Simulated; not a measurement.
# NbO6Ba2Tb, a composed functional: a self-consistent calculation at fixed positions

Program: an electronic-structure code (development build), plane waves with its own PAW datasets. The cell is a slab in vacuum. It was generated, and needn't be a real material.

## Input

Lengths are in Å, energies in eV and positions fractional. Keys for the starting density, mixing and convergence are left out.

```yaml
crystal:
  lattice:
    - [6.087468, 0.0, 0.0]
    - [-0.255579, -6.052073, 0.0]
    - [0.0, 0.0, 13.842225]
  atoms:
    - { symbol: Nb, position: [0.121989, 0.889888, 0.237472] }
    - { symbol: O, position: [0.867855, 0.695597, 0.229544] }
    - { symbol: O, position: [0.315278, 0.623672, 0.244724] }
    - { symbol: O, position: [0.37579, 0.102945, 0.230475] }
    - { symbol: O, position: [0.917355, 0.155768, 0.235194] }
    - { symbol: Ba, position: [0.612644, 0.881504, 0.07428] }
    - { symbol: Ba, position: [0.1083, 0.370234, 0.086458] }
    - { symbol: O, position: [0.624626, 0.376891, 0.075184] }
    - { symbol: O, position: [0.104552, 0.878971, 0.097017] }
    - { symbol: Tb, position: [0.618047, 0.370168, 0.235726] }
kpoints:
  mp_grid: { grid: [3, 3, 1], shift: [0.0, 0.5, 0.0] }
magnetization:
  spin_polarized: false
scf:
  occupations: { method: fermi_dirac, width: 0.0756 }
  lower_state_search: "off"
hamiltonian:
  pseudopotentials: { kind: paw }
  xc: { exchange: { pbe: 0.79, b88: 0.21 }, correlation: vwn5 }
basis:
  ecutwfc: 420
```

## Result

- Free energy: -30127.0774 eV per cell, -3012.7077 eV per atom (its zero depends on the PAW datasets)
- Energy extrapolated to zero smearing: -30127.0281 eV per cell
- Valence electrons: 88
- k-points at the start of the run: 5
- Spin: not polarised

Electrons near each atom are the smooth valence density's integral over a sphere (radii in Å: Nb 1.40, O 0.95, Ba 1.40, Tb 1.40). The spheres may overlap, only waves up to 11 Å⁻¹ are summed, and the values aren't ionic charges.

| Atom | Electrons |
|---|---|
| Nb 1 | 11.82 |
| O 2 | 5.70 |
| O 3 | 5.63 |
| O 4 | 5.74 |
| O 5 | 5.67 |
| Ba 6 | 7.30 |
| Ba 7 | 7.33 |
| O 8 | 5.57 |
| O 9 | 5.66 |
| Tb 10 | 16.92 |

Long-wave Fourier components of the smooth valence density, as its integral over the cell times exp(-iG·r), in electrons:

| h k l | d, Å | Re | Im |
|---|---|---|---|
| 0 0 1 | 13.842 | 31.4 | -70.0 |
| 0 0 2 | 6.921 | -36.8 | -32.8 |
| 1 0 0 | 6.082 | -1.32 | 2.20 |
| 0 1 0 | 6.052 | -1.01 | -4.41 |
| 1 0 1 | 5.568 | 0.89 | 2.32 |
| 1 0 -1 | 5.568 | -1.14 | 0.93 |
| 0 1 1 | 5.545 | -3.60 | -0.17 |
| 0 1 -1 | 5.545 | 4.13 | -2.10 |
| 0 0 3 | 4.614 | -12.0 | 21.6 |
| 1 0 2 | 4.569 | 1.29 | -0.84 |
| 1 0 -2 | 4.569 | -0.34 | 1.63 |
| 0 1 2 | 4.556 | -0.18 | 2.25 |
| 0 1 -2 | 4.556 | 2.31 | 3.68 |
| 1 -1 0 | 4.383 | 1.21 | -22.6 |

This state isn't known to be the ground state.
